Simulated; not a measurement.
# Al4Li8, r2SCAN: a self-consistent calculation at fixed positions

Program: an electronic-structure code (development build), plane waves with its own PAW datasets. The cell is a crystal's, with a point defect. It was generated, and needn't be a real material.

## Input

Lengths are in Å, energies in eV and positions fractional. Keys for the starting density, mixing and convergence are left out.

```yaml
crystal:
  lattice:
    - [0.076705, 4.452997, -0.017719]
    - [9.641971, -2.065428, 0.166157]
    - [1.367783, 0.044803, -5.030888]
  atoms:
    - { symbol: Al, position: [0.851242, 0.68527, 0.233045] }
    - { symbol: Al, position: [0.17033, 0.289677, 0.780091] }
    - { symbol: Al, position: [0.395421, 0.765824, 0.973186] }
    - { symbol: Al, position: [0.579524, 0.228433, 0.063296] }
    - { symbol: Li, position: [0.926185, 0.824937, 0.650465] }
    - { symbol: Li, position: [0.071759, 0.180449, 0.353893] }
    - { symbol: Li, position: [0.227214, 0.479299, 0.129301] }
    - { symbol: Li, position: [0.778344, 0.537602, 0.862348] }
    - { symbol: Li, position: [0.3319, 0.623371, 0.519265] }
    - { symbol: Li, position: [0.674672, 0.379852, 0.456096] }
    - { symbol: Li, position: [0.47553, 0.934131, 0.31153] }
    - { symbol: Li, position: [0.552029, 0.073651, 0.689032] }
kpoints:
  mp_grid: { grid: [4, 2, 4], shift: [0.0, 0.0, 0.5] }
magnetization:
  spin_polarized: false
scf:
  occupations: { method: fermi_dirac }
  lower_state_search: "off"
hamiltonian:
  pseudopotentials: { kind: paw }
  xc: r2scan
basis:
  ecutwfc: 500
```

## Result

- Free energy: -3803.0027 eV per cell, -316.9169 eV per atom (its zero depends on the PAW datasets)
- Energy extrapolated to zero smearing: -3802.9116 eV per cell
- Valence electrons: 36
- k-points at the start of the run: 16
- Spin: not polarised

Electrons near each atom are the smooth valence density's integral over a sphere (radii in Å: Al 1.40, Li 1.40). The spheres may overlap, only waves up to 11 Å⁻¹ are summed, and the values aren't ionic charges.

| Atom | Electrons |
|---|---|
| Al 1 | 2.02 |
| Al 2 | 1.98 |
| Al 3 | 2.01 |
| Al 4 | 2.03 |
| Li 5 | 2.62 |
| Li 6 | 2.72 |
| Li 7 | 2.68 |
| Li 8 | 2.66 |
| Li 9 | 2.73 |
| Li 10 | 2.70 |
| Li 11 | 2.57 |
| Li 12 | 2.58 |

Long-wave Fourier components of the smooth valence density, as its integral over the cell times exp(-iG·r), in electrons:

| h k l | d, Å | Re | Im |
|---|---|---|---|
| 0 1 0 | 9.379 | -3.10 | 0.04 |
| 0 0 1 | 5.052 | -2.26 | -0.67 |
| 0 1 1 | 4.991 | -2.94 | 0.63 |
| 0 2 0 | 4.690 | -1.10 | -1.07 |
| 1 0 0 | 4.361 | -2.63 | 0.12 |
| 1 -1 0 | 4.301 | -1.99 | -0.01 |
| 0 1 -1 | 4.051 | -1.10 | -0.25 |
| 0 2 1 | 3.957 | 1.33 | -0.29 |
| 1 1 0 | 3.680 | -1.77 | 0.38 |
| 1 -2 0 | 3.575 | -1.84 | 0.50 |
| 1 0 1 | 3.414 | -2.40 | -0.08 |
| 1 -1 -1 | 3.355 | -3.33 | -0.64 |
| 1 1 1 | 3.217 | -5.07 | -0.07 |
| 1 -1 1 | 3.200 | 3.63 | 0.26 |

This state isn't known to be the ground state.
